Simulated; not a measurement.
# Pb2Te2Cl2, a composed functional: a self-consistent calculation at fixed positions

Program: an electronic-structure code (development build), plane waves with its own PAW datasets. The cell is a known structure type with other elements put in, at an estimated volume. It was generated, and needn't be a real material.

## Input

Lengths are in Å, energies in eV and positions fractional. Keys for the starting density, mixing and convergence are left out.

```yaml
crystal:
  lattice:
    - [4.507469, 0.0, 0.0]
    - [0.0, 4.507469, 0.0]
    - [0.0, 0.0, 7.932583]
  atoms:
    - { symbol: Pb, position: [0.25, 0.25, 0.2055] }
    - { symbol: Pb, position: [0.75, 0.75, 0.7945] }
    - { symbol: Te, position: [0.75, 0.25, 0.0] }
    - { symbol: Te, position: [0.25, 0.75, 0.0] }
    - { symbol: Cl, position: [0.25, 0.25, 0.6485] }
    - { symbol: Cl, position: [0.75, 0.75, 0.3515] }
kpoints:
  mp_grid: { grid: [3, 3, 1], shift: [0, 0, 0] }
magnetization:
  spin_polarized: false
scf:
  occupations: { method: fermi_dirac }
hamiltonian:
  pseudopotentials: { kind: paw }
  xc: { preset: r2scan0, exx: 0.337 }
basis:
  ecutwfc: 500
```

## Result

The hybrid ran on the mesh above. Its free energy and density were then corrected to a 4×4×3 mesh, by adding the change that an r2SCAN run showed between the two meshes.

- Free energy: -39990.5353 eV per cell, -6665.0892 eV per atom (its zero depends on the PAW datasets)
- Valence electrons: 74
- k-points at the start of the run: 3
- Spin: not polarised

Electrons near each atom are the smooth valence density's integral over a sphere (radii in Å: Pb 1.40, Te 1.40, Cl 1.28). The spheres may overlap, only waves up to 11 Å⁻¹ are summed, and the values aren't ionic charges.

| Atom | Electrons |
|---|---|
| Pb 1 | 12.10 |
| Pb 2 | 12.10 |
| Te 3 | 14.29 |
| Te 4 | 14.29 |
| Cl 5 | 6.19 |
| Cl 6 | 6.19 |

Long-wave Fourier components of the smooth valence density, as its integral over the cell times exp(-iG·r), in electrons:

| h k l | d, Å | Re | Im |
|---|---|---|---|
| 0 0 1 | 7.933 | 28.1 | 0.00 |
| 0 0 2 | 3.966 | 4.07 | 0.00 |
| 0 1 1 | 3.919 | -10.2 | 0.00 |
| 0 1 -1 | 3.919 | 10.2 | 0.00 |
| 1 0 1 | 3.919 | -10.2 | 0.00 |
| 1 0 -1 | 3.919 | 10.2 | 0.00 |
| 1 1 0 | 3.187 | -3.79 | 0.00 |
| 1 -1 0 | 3.187 | 3.79 | 0.00 |
| 0 1 2 | 2.978 | -14.6 | 0.00 |
| 0 1 -2 | 2.978 | 14.6 | 0.00 |
| 1 0 2 | 2.978 | -14.6 | 0.00 |
| 1 0 -2 | 2.978 | 14.6 | 0.00 |
| 1 1 1 | 2.958 | 18.5 | 0.00 |
| 1 1 -1 | 2.958 | 18.5 | 0.00 |

This state isn't known to be the ground state.
